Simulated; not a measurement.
# F2AlB2, r2SCAN50: a self-consistent calculation at fixed positions

Program: an electronic-structure code (development build), plane waves with its own PAW datasets. The cell is a known structure type with other elements put in, at an estimated volume. It was generated, and needn't be a real material.

## Input

Lengths are in Å, energies in eV and positions fractional. Keys for the starting density, mixing and convergence are left out.

```yaml
crystal:
  lattice:
    - [2.781634, 0.0, 0.0]
    - [1.390817, -5.261034, 0.0]
    - [0.0, 0.0, -2.757993]
  atoms:
    - { symbol: F, position: [0.14491, 0.71018, 0.0] }
    - { symbol: F, position: [0.85509, 0.28982, 0.0] }
    - { symbol: Al, position: [0.5, 0.0, 0.5] }
    - { symbol: B, position: [0.2937, 0.4126, 0.5] }
    - { symbol: B, position: [0.7063, 0.5874, 0.5] }
kpoints:
  mp_grid: { grid: [5, 2, 5], shift: [0, 0, 0] }
magnetization:
  spin_polarized: false
scf:
  occupations: { method: fermi_dirac }
hamiltonian:
  pseudopotentials: { kind: paw }
  xc: r2scan50
basis:
  ecutwfc: 500
```

## Result

The hybrid ran on the mesh above. Its free energy and density were then corrected to a 7×4×6 mesh, by adding the change that an r2SCAN run showed between the two meshes.

- Free energy: -2458.8937 eV per cell, -491.7787 eV per atom (its zero depends on the PAW datasets)
- Valence electrons: 23
- k-points at the start of the run: 18
- Spin: not polarised

Electrons near each atom are the smooth valence density's integral over a sphere (radii in Å: F 0.96, Al 1.40, B 1.15). The spheres may overlap, only waves up to 11 Å⁻¹ are summed, and the values aren't ionic charges.

| Atom | Electrons |
|---|---|
| F 1 | 6.85 |
| F 2 | 6.85 |
| Al 3 | 2.25 |
| B 4 | 3.13 |
| B 5 | 3.13 |

Long-wave Fourier components of the smooth valence density, as its integral over the cell times exp(-iG·r), in electrons:

| h k l | d, Å | Re | Im |
|---|---|---|---|
| 0 1 0 | 5.261 | -5.47 | 0.00 |
| 0 0 1 | 2.758 | 7.34 | 0.00 |
| 1 0 0 | 2.689 | 5.39 | 0.00 |
| 1 1 0 | 2.689 | 5.39 | 0.00 |
| 0 2 0 | 2.631 | -7.88 | 0.00 |
| 0 1 1 | 2.443 | -0.69 | 0.00 |
| 0 1 -1 | 2.443 | -0.69 | 0.00 |
| 1 2 0 | 2.179 | -7.23 | 0.00 |
| 1 -1 0 | 2.179 | -7.31 | 0.00 |
| 1 0 1 | 1.925 | 5.02 | 0.00 |
| 1 0 -1 | 1.925 | 5.02 | 0.00 |
| 1 1 1 | 1.925 | 5.02 | 0.00 |
| 1 1 -1 | 1.925 | 5.02 | 0.00 |
| 0 2 1 | 1.903 | -7.12 | 0.00 |

This state isn't known to be the ground state.
